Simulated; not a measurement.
# SrTl, a composed functional: a self-consistent calculation at fixed positions

Program: an electronic-structure code (development build), plane waves with its own PAW datasets. The cell is a known structure type with other elements put in, then strained and with its atoms displaced. It was generated, and needn't be a real material.

## Input

Lengths are in Å, energies in eV and positions fractional. Keys for the starting density, mixing and convergence are left out.

```yaml
crystal:
  lattice:
    - [4.051407, -0.001155, 0.027442]
    - [-0.001155, 4.116218, 0.021076]
    - [0.027442, 0.021076, 4.096297]
  atoms:
    - { symbol: Sr, position: [0.995043, 0.988303, 0.978944] }
    - { symbol: Tl, position: [0.492503, 0.51503, 0.483648] }
kpoints:
  mp_grid: { grid: [3, 3, 3], shift: [0, 0, 0] }
magnetization:
  spin_polarized: false
scf:
  occupations: { method: fermi_dirac }
hamiltonian:
  pseudopotentials: { kind: paw }
  xc:
    exchange: hjs_pbesol
    correlation: pbesol
    exx: { coeff: 0.333, omega: 0.21 }
basis:
  ecutwfc: 420
```

## Result

The hybrid ran on the mesh above. Its free energy and density were then corrected to a 5×5×5 mesh, by adding the change that a PBEsol run showed between the two meshes.

- Free energy: -14866.9441 eV per cell, -7433.4720 eV per atom (its zero depends on the PAW datasets)
- Valence electrons: 23
- k-points at the start of the run: 14
- Spin: not polarised

Electrons near each atom are the smooth valence density's integral over a sphere (radii in Å: Sr 1.40, Tl 1.40). The spheres may overlap, only waves up to 11 Å⁻¹ are summed, and the values aren't ionic charges.

| Atom | Electrons |
|---|---|
| Sr 1 | 7.99 |
| Tl 2 | 11.30 |

Long-wave Fourier components of the smooth valence density, as its integral over the cell times exp(-iG·r), in electrons:

| h k l | d, Å | Re | Im |
|---|---|---|---|
| 0 1 0 | 4.116 | -2.92 | 1.32 |
| 0 0 1 | 4.096 | -2.91 | -0.12 |
| 1 0 0 | 4.051 | -2.90 | -0.23 |
| 0 1 1 | 2.918 | 11.0 | 0.95 |
| 1 0 1 | 2.900 | 10.9 | 1.70 |
| 0 1 -1 | 2.889 | 10.8 | -1.55 |
| 1 -1 0 | 2.888 | 10.9 | 0.76 |
| 1 1 0 | 2.886 | 10.9 | 0.14 |
| 1 0 -1 | 2.861 | 10.8 | -0.80 |
| 1 1 1 | 2.378 | -1.74 | 0.52 |
| 1 -1 1 | 2.363 | -1.51 | -0.91 |
| 1 -1 -1 | 2.358 | -1.69 | -0.78 |
| 1 1 -1 | 2.341 | -1.58 | 0.65 |
| 0 2 0 | 2.058 | 6.42 | -0.40 |

This state isn't known to be the ground state.
